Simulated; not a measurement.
# O8Te2Pd2, PBEsol: a self-consistent calculation at fixed positions

Program: an electronic-structure code (development build), plane waves with its own PAW datasets. The cell is a known structure type with other elements put in, then strained and with its atoms displaced. It was generated, and needn't be a real material.

## Input

Lengths are in Å, energies in eV and positions fractional. Keys for the starting density, mixing and convergence are left out.

```yaml
crystal:
  lattice:
    - [2.802446, 4.25281, -0.045826]
    - [2.817111, -4.262632, 0.055102]
    - [-0.011112, 0.080979, -6.909531]
  atoms:
    - { symbol: O, position: [0.696601, 0.769894, 0.753695] }
    - { symbol: O, position: [0.303482, 0.229863, 0.246792] }
    - { symbol: O, position: [0.777391, 0.698016, 0.249434] }
    - { symbol: O, position: [0.225614, 0.302552, 0.746179] }
    - { symbol: Te, position: [0.355167, 0.641004, 0.756099] }
    - { symbol: Te, position: [0.641258, 0.338933, 0.247732] }
    - { symbol: Pd, position: [0.003585, 0.005421, 0.997106] }
    - { symbol: Pd, position: [0.012103, 0.007682, 0.505062] }
    - { symbol: O, position: [0.237043, 0.757804, 0.951968] }
    - { symbol: O, position: [0.75678, 0.233928, 0.452569] }
    - { symbol: O, position: [0.76917, 0.252714, 0.058226] }
    - { symbol: O, position: [0.242698, 0.754545, 0.540495] }
kpoints:
  mp_grid: { grid: [4, 4, 3], shift: [0.5, 0.5, 0.5] }
magnetization:
  spin_polarized: false
scf:
  occupations: { method: gaussian, width: 0.0176 }
  lower_state_search: "off"
hamiltonian:
  pseudopotentials: { kind: paw }
  xc: pbesol
basis:
  ecutwfc: 420
```

## Result

- Free energy: -32079.4009 eV per cell, -2673.2834 eV per atom (its zero depends on the PAW datasets)
- Energy extrapolated to zero smearing: -32079.3996 eV per cell
- Valence electrons: 116
- k-points at the start of the run: 24
- Spin: not polarised

Electrons near each atom are the smooth valence density's integral over a sphere (radii in Å: O 0.95, Te 1.40, Pd 1.40). The spheres may overlap, only waves up to 11 Å⁻¹ are summed, and the values aren't ionic charges.

| Atom | Electrons |
|---|---|
| O 1 | 5.99 |
| O 2 | 6.02 |
| O 3 | 5.85 |
| O 4 | 6.02 |
| Te 5 | 17.64 |
| Te 6 | 17.87 |
| Pd 7 | 17.12 |
| Pd 8 | 17.09 |
| O 9 | 5.91 |
| O 10 | 5.83 |
| O 11 | 6.05 |
| O 12 | 5.74 |

Long-wave Fourier components of the smooth valence density, as its integral over the cell times exp(-iG·r), in electrons:

| h k l | d, Å | Re | Im |
|---|---|---|---|
| 0 0 1 | 6.908 | 0.63 | 0.19 |
| 0 1 0 | 4.697 | 14.1 | -2.04 |
| 1 0 0 | 4.683 | 14.1 | -1.61 |
| 1 -1 0 | 4.257 | 19.6 | 0.24 |
| 0 1 -1 | 3.913 | 23.6 | 0.99 |
| 1 0 1 | 3.895 | 23.8 | 1.28 |
| 1 0 -1 | 3.858 | -23.4 | -0.06 |
| 0 1 1 | 3.856 | -24.9 | 0.11 |
| 1 -1 1 | 3.663 | -28.5 | 2.49 |
| 1 -1 -1 | 3.587 | 28.4 | -1.97 |
| 0 0 2 | 3.454 | 1.57 | -0.23 |
| 1 1 0 | 2.810 | 39.0 | -0.73 |
| 0 1 -2 | 2.804 | 36.4 | 0.40 |
| 1 0 2 | 2.793 | 36.0 | -2.19 |

This state isn't known to be the ground state.
